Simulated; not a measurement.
# Pb2Ge8O18, a composed functional: a self-consistent calculation at fixed positions

Program: an electronic-structure code (development build), plane waves with its own PAW datasets. The cell is disordered. It was generated, and needn't be a real material.

## Input

Lengths are in Å, energies in eV and positions fractional. Keys for the starting density, mixing and convergence are left out.

```yaml
crystal:
  lattice:
    - [7.772628, 1.028697, -0.959221]
    - [-0.508548, 6.622099, -0.792104]
    - [1.284991, 0.82955, 7.106622]
  atoms:
    - { symbol: Pb, position: [0.636308, 0.220681, 0.70807] }
    - { symbol: Pb, position: [0.87376, 0.257144, 0.036787] }
    - { symbol: Ge, position: [0.400397, 0.513834, 0.936676] }
    - { symbol: Ge, position: [0.469856, 0.580958, 0.525276] }
    - { symbol: O, position: [0.175034, 0.525293, 0.533656] }
    - { symbol: O, position: [0.860412, 0.676725, 0.254188] }
    - { symbol: O, position: [0.244987, 0.220527, 0.616415] }
    - { symbol: O, position: [0.924511, 0.896859, 0.890753] }
    - { symbol: Ge, position: [0.881023, 0.475081, 0.524482] }
    - { symbol: Ge, position: [0.689198, 0.773233, 0.74181] }
    - { symbol: Ge, position: [0.464647, 0.189105, 0.367026] }
    - { symbol: Ge, position: [0.562191, 0.782207, 0.16137] }
    - { symbol: O, position: [0.683127, 0.472518, 0.284029] }
    - { symbol: O, position: [0.292742, 0.915603, 0.311258] }
    - { symbol: Ge, position: [0.24393, 0.174166, 0.082761] }
    - { symbol: Ge, position: [0.12453, 0.75807, 0.095684] }
    - { symbol: O, position: [0.221748, 0.941869, 0.826231] }
    - { symbol: O, position: [0.068057, 0.438059, 0.249465] }
    - { symbol: O, position: [0.546893, 0.215473, 0.051557] }
    - { symbol: O, position: [0.042966, 0.914241, 0.39564] }
    - { symbol: O, position: [0.460191, 0.97156, 0.904207] }
    - { symbol: O, position: [0.731098, 0.906339, 0.399446] }
    - { symbol: O, position: [0.440606, 0.945471, 0.619812] }
    - { symbol: O, position: [0.307441, 0.516821, 0.262948] }
    - { symbol: O, position: [0.002627, 0.141314, 0.657725] }
    - { symbol: O, position: [0.869704, 0.148653, 0.380627] }
    - { symbol: O, position: [0.225782, 0.824314, 0.566532] }
    - { symbol: O, position: [0.984485, 0.779768, 0.636421] }
kpoints:
  mp_grid: { grid: [3, 3, 3], shift: [0.5, 0.5, 0.5] }
magnetization:
  spin_polarized: false
scf:
  occupations: { method: fermi_dirac, width: 0.0693 }
  lower_state_search: "off"
hamiltonian:
  pseudopotentials: { kind: paw }
  xc: { exchange: b88, correlation: lda }
basis:
  ecutwfc: 420
```

## Result

- Free energy: -69133.7989 eV per cell, -2469.0642 eV per atom (its zero depends on the PAW datasets)
- Energy extrapolated to zero smearing: -69133.6331 eV per cell
- Valence electrons: 248
- k-points at the start of the run: 14
- Spin: not polarised

Electrons near each atom are the smooth valence density's integral over a sphere (radii in Å: Pb 1.40, Ge 1.40, O 0.95). The spheres may overlap, only waves up to 11 Å⁻¹ are summed, and the values aren't ionic charges.

| Atom | Electrons |
|---|---|
| Pb 1 | 11.94 |
| Pb 2 | 11.82 |
| Ge 3 | 12.56 |
| Ge 4 | 12.54 |
| O 5 | 5.31 |
| O 6 | 5.33 |
| O 7 | 5.24 |
| O 8 | 5.38 |
| Ge 9 | 12.46 |
| Ge 10 | 12.54 |
| Ge 11 | 12.49 |
| Ge 12 | 12.44 |
| O 13 | 5.45 |
| O 14 | 5.41 |
| Ge 15 | 12.49 |
| Ge 16 | 12.40 |
| O 17 | 5.29 |
| O 18 | 5.40 |
| O 19 | 5.49 |
| O 20 | 5.22 |
| O 21 | 5.42 |
| O 22 | 5.32 |
| O 23 | 5.40 |
| O 24 | 5.41 |
| O 25 | 5.26 |
| O 26 | 5.32 |
| O 27 | 5.22 |
| O 28 | 5.28 |

Long-wave Fourier components of the smooth valence density, as its integral over the cell times exp(-iG·r), in electrons:

| h k l | d, Å | Re | Im |
|---|---|---|---|
| 1 0 0 | 7.860 | -16.3 | -7.19 |
| 0 0 1 | 7.250 | -11.8 | -11.5 |
| 0 1 0 | 6.671 | 4.40 | 7.30 |
| 1 0 1 | 5.529 | -13.8 | -15.0 |
| 1 1 0 | 5.271 | 3.64 | -2.36 |
| 1 0 -1 | 5.149 | 6.33 | -6.92 |
| 0 1 -1 | 4.962 | 13.4 | -14.8 |
| 1 -1 0 | 4.920 | 0.69 | -7.90 |
| 0 1 1 | 4.858 | 7.88 | 7.00 |
| 1 1 1 | 4.328 | 4.75 | 8.12 |
| 1 1 -1 | 4.202 | 5.39 | -5.66 |
| 1 -1 1 | 4.190 | 2.38 | 12.2 |
| 1 -1 -1 | 3.962 | 9.17 | -0.82 |
| 2 0 0 | 3.930 | 9.59 | 7.81 |

This state isn't known to be the ground state.
